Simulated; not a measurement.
# Co3S2Sn2, r2SCAN: a self-consistent calculation at fixed positions

Program: an electronic-structure code (development build), plane waves with its own PAW datasets. The cell is a slab in vacuum. It was generated, and needn't be a real material.

## Input

Lengths are in Å, energies in eV and positions fractional. Keys for the starting density, mixing and convergence are left out.

```yaml
crystal:
  lattice:
    - [5.428435, 0.0, 0.0]
    - [-2.500513, 4.617245, 0.0]
    - [0.0, 0.0, 14.583228]
  atoms:
    - { symbol: Co, position: [0.233629, 0.329557, 0.254013], spin: 3.0 }
    - { symbol: Co, position: [0.278205, 0.814555, 0.259266], spin: 3.0 }
    - { symbol: Co, position: [0.400877, 0.157684, 0.104441], spin: 3.0 }
    - { symbol: S, position: [0.795985, 0.336136, 0.048282] }
    - { symbol: S, position: [0.983471, 0.922569, 0.177499] }
    - { symbol: Sn, position: [0.404245, 0.649151, 0.112614] }
    - { symbol: Sn, position: [0.771518, 0.299084, 0.2707] }
kpoints:
  mp_grid: { grid: [4, 4, 1], shift: [0.0, 0.0, 0.0] }
magnetization:
  spin_polarized: true
scf:
  occupations: { method: fermi_dirac }
hamiltonian:
  pseudopotentials: { kind: paw }
  xc: r2scan
basis:
  ecutwfc: 500
```

## Result

- Free energy: -29280.8314 eV per cell, -4182.9759 eV per atom (its zero depends on the PAW datasets)
- Energy extrapolated to zero smearing: -29280.7725 eV per cell
- Valence electrons: 91
- k-points at the start of the run: 10
- Spin: collinear
- Total spin moment of the cell: about 5.5 μB

Electrons near each atom are the smooth valence density's integral over a sphere (radii in Å: Co 1.39, S 1.32, Sn 1.40). The spheres may overlap, only waves up to 11 Å⁻¹ are summed, and the values aren't ionic charges. The spin moments are the program's own, from other spheres that don't overlap.

| Atom | Electrons | Spin moment, μB |
|---|---|---|
| Co 1 | 16.71 | 1.57 |
| Co 2 | 16.56 | 1.75 |
| Co 3 | 16.85 | 1.69 |
| S 4 | 5.31 | 0.17 |
| S 5 | 5.49 | 0.07 |
| Sn 6 | 12.27 | -0.02 |
| Sn 7 | 12.18 | -0.04 |

Long-wave Fourier components of the smooth valence density, as its integral over the cell times exp(-iG·r), in electrons:

| h k l | d, Å | Re | Im |
|---|---|---|---|
| 0 0 1 | 14.583 | 28.6 | -72.8 |
| 0 0 2 | 7.292 | -36.9 | -29.0 |
| 0 0 3 | 4.861 | -5.32 | 14.3 |
| 1 0 0 | 4.773 | -15.2 | -28.8 |
| 0 1 0 | 4.617 | -1.31 | -15.0 |
| 1 -1 0 | 4.584 | -12.0 | -3.37 |
| 1 0 1 | 4.537 | -39.4 | 1.16 |
| 1 0 -1 | 4.537 | 12.9 | -16.0 |
| 0 1 1 | 4.402 | -9.20 | -3.94 |
| 0 1 -1 | 4.402 | 12.0 | -5.96 |
| 1 -1 1 | 4.373 | -0.02 | 4.60 |
| 1 -1 -1 | 4.373 | 0.89 | -14.6 |
| 1 0 2 | 3.994 | -17.3 | 34.0 |
| 1 0 -2 | 3.994 | 5.56 | 2.47 |

This state isn't known to be the ground state.
